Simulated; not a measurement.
# TiCd2P2O8, PBEsol: a self-consistent calculation at fixed positions

Program: an electronic-structure code (development build), plane waves with its own PAW datasets. The cell is a known structure type with other elements put in, at an estimated volume. It was generated, and needn't be a real material.

## Input

Lengths are in Å, energies in eV and positions fractional. Keys for the starting density, mixing and convergence are left out.

```yaml
crystal:
  lattice:
    - [4.84432473, 0.0, 0.0]
    - [1.9338734, 5.29142121, 0.0]
    - [0.43438641, 1.80055355, 6.52866118]
  atoms:
    - { symbol: Ti, position: [0.0, 0.0, 0.0] }
    - { symbol: Cd, position: [0.2932, 0.28014, 0.31066] }
    - { symbol: Cd, position: [0.7068, 0.71986, 0.68934] }
    - { symbol: P, position: [0.37203, 0.3199, 0.78682] }
    - { symbol: P, position: [0.62797, 0.6801, 0.21318] }
    - { symbol: O, position: [0.798, 0.3928, 0.3243] }
    - { symbol: O, position: [0.202, 0.6072, 0.6757] }
    - { symbol: O, position: [0.311, 0.6921, 0.1636] }
    - { symbol: O, position: [0.689, 0.3079, 0.8364] }
    - { symbol: O, position: [0.2297, 0.2256, 0.9932] }
    - { symbol: O, position: [0.7703, 0.7744, 0.0068] }
    - { symbol: O, position: [0.3801, 0.1346, 0.6523] }
    - { symbol: O, position: [0.6199, 0.8654, 0.3477] }
kpoints:
  mp_grid: { grid: [4, 4, 3], shift: [0.5, 0.0, 0.5] }
magnetization:
  spin_polarized: false
scf:
  occupations: { method: fermi_dirac, width: 0.1125 }
  lower_state_search: "off"
hamiltonian:
  pseudopotentials: { kind: paw }
  xc: pbesol
basis:
  ecutwfc: 420
```

## Result

- Free energy: -24813.4287 eV per cell, -1908.7253 eV per atom (its zero depends on the PAW datasets)
- Energy extrapolated to zero smearing: -24813.2800 eV per cell
- Valence electrons: 110
- k-points at the start of the run: 24
- Spin: not polarised

Electrons near each atom are the smooth valence density's integral over a sphere (radii in Å: Ti 1.40, Cd 1.40, P 1.39, O 0.95). The spheres may overlap, only waves up to 11 Å⁻¹ are summed, and the values aren't ionic charges.

| Atom | Electrons |
|---|---|
| Ti 1 | 11.49 |
| Cd 2 | 18.66 |
| Cd 3 | 18.66 |
| P 4 | 9.47 |
| P 5 | 9.47 |
| O 6 | 5.83 |
| O 7 | 5.83 |
| O 8 | 5.90 |
| O 9 | 5.90 |
| O 10 | 5.92 |
| O 11 | 5.92 |
| O 12 | 5.85 |
| O 13 | 5.85 |

Long-wave Fourier components of the smooth valence density, as its integral over the cell times exp(-iG·r), in electrons:

| h k l | d, Å | Re | Im |
|---|---|---|---|
| 0 0 1 | 6.529 | 4.23 | 0.00 |
| 0 1 0 | 5.101 | -2.98 | 0.00 |
| 0 1 1 | 4.666 | -4.97 | 0.00 |
| 1 0 0 | 4.548 | -10.7 | 0.00 |
| 1 1 0 | 4.169 | -27.6 | 0.00 |
| 1 1 1 | 3.858 | 17.2 | 0.00 |
| 1 0 -1 | 3.789 | 30.2 | 0.00 |
| 1 0 1 | 3.676 | -4.32 | 0.00 |
| 0 1 -1 | 3.584 | 23.8 | 0.00 |
| 0 0 2 | 3.264 | -19.8 | 0.00 |
| 1 1 -1 | 3.248 | 16.6 | 0.00 |
| 0 1 2 | 3.157 | 44.3 | 0.00 |
| 1 -1 0 | 2.936 | 31.5 | 0.00 |
| 1 -1 -1 | 2.870 | -0.25 | 0.00 |

This state isn't known to be the ground state.
